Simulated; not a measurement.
# CuF, PBE with spin-orbit coupling: a self-consistent calculation at fixed positions

Program: an electronic-structure code (development build), plane waves with its own PAW datasets. The cell matches entry 9008843 of the Crystallography Open Database, at 1.017 times its volume per atom.

## Input

Lengths are in Å, energies in eV and positions fractional. Keys for the starting density, mixing and convergence are left out.

```yaml
crystal:
  lattice:
    - [0.0, 2.13972591, 2.13972591]
    - [2.13972591, 0.0, 2.13972591]
    - [2.13972591, 2.13972591, 0.0]
  atoms:
    - { symbol: Cu, position: [0.0, 0.0, 0.0], spin: 1, spin_axis: [0.70711, 0.70711, 0.0] }
    - { symbol: F, position: [0.25, 0.25, 0.25] }
kpoints:
  mp_grid: { grid: [7, 7, 7], shift: [0.0, 0.0, 0.0] }
magnetization:
  noncollinear: true
  spin_orbit: true
scf:
  occupations: { method: fermi_dirac }
hamiltonian:
  pseudopotentials: { kind: paw_fr }
  xc: pbe
basis:
  ecutwfc: 420
```

## Result

- Free energy: -7431.4519 eV per cell, -3715.7260 eV per atom (its zero depends on the PAW datasets)
- Energy extrapolated to zero smearing: -7431.4385 eV per cell
- Valence electrons: 26
- k-points at the start of the run: 112
- Spin: spinor wavefunctions, with every site's spin moment under 0.01 μB

Electrons near each atom are the smooth valence density's integral over a sphere (radii in Å: Cu 1.40, F 0.96). The spheres may overlap, only waves up to 11 Å⁻¹ are summed, and the values aren't ionic charges.

| Atom | Electrons |
|---|---|
| Cu 1 | 19.82 |
| F 2 | 6.88 |

Long-wave Fourier components of the smooth valence density, as its integral over the cell times exp(-iG·r), in electrons:

| h k l | d, Å | Re | Im |
|---|---|---|---|
| 0 0 1 | 2.471 | 13.3 | -4.77 |
| 0 1 0 | 2.471 | 13.3 | -4.77 |
| 1 0 0 | 2.471 | 13.3 | -4.77 |
| 1 1 1 | 2.471 | 13.3 | 4.77 |
| 0 1 1 | 2.140 | 7.82 | 0.00 |
| 1 0 1 | 2.140 | 7.82 | 0.00 |
| 1 1 0 | 2.140 | 7.82 | 0.00 |
| 0 1 -1 | 1.513 | 11.5 | 0.00 |
| 1 0 -1 | 1.513 | 11.5 | 0.00 |
| 1 1 2 | 1.513 | 11.5 | 0.00 |
| 1 2 1 | 1.513 | 11.5 | 0.00 |
| 1 -1 0 | 1.513 | 11.5 | 0.00 |
| 2 1 1 | 1.513 | 11.5 | 0.00 |
| 0 1 2 | 1.290 | 7.09 | 2.00 |

This state isn't known to be the ground state.
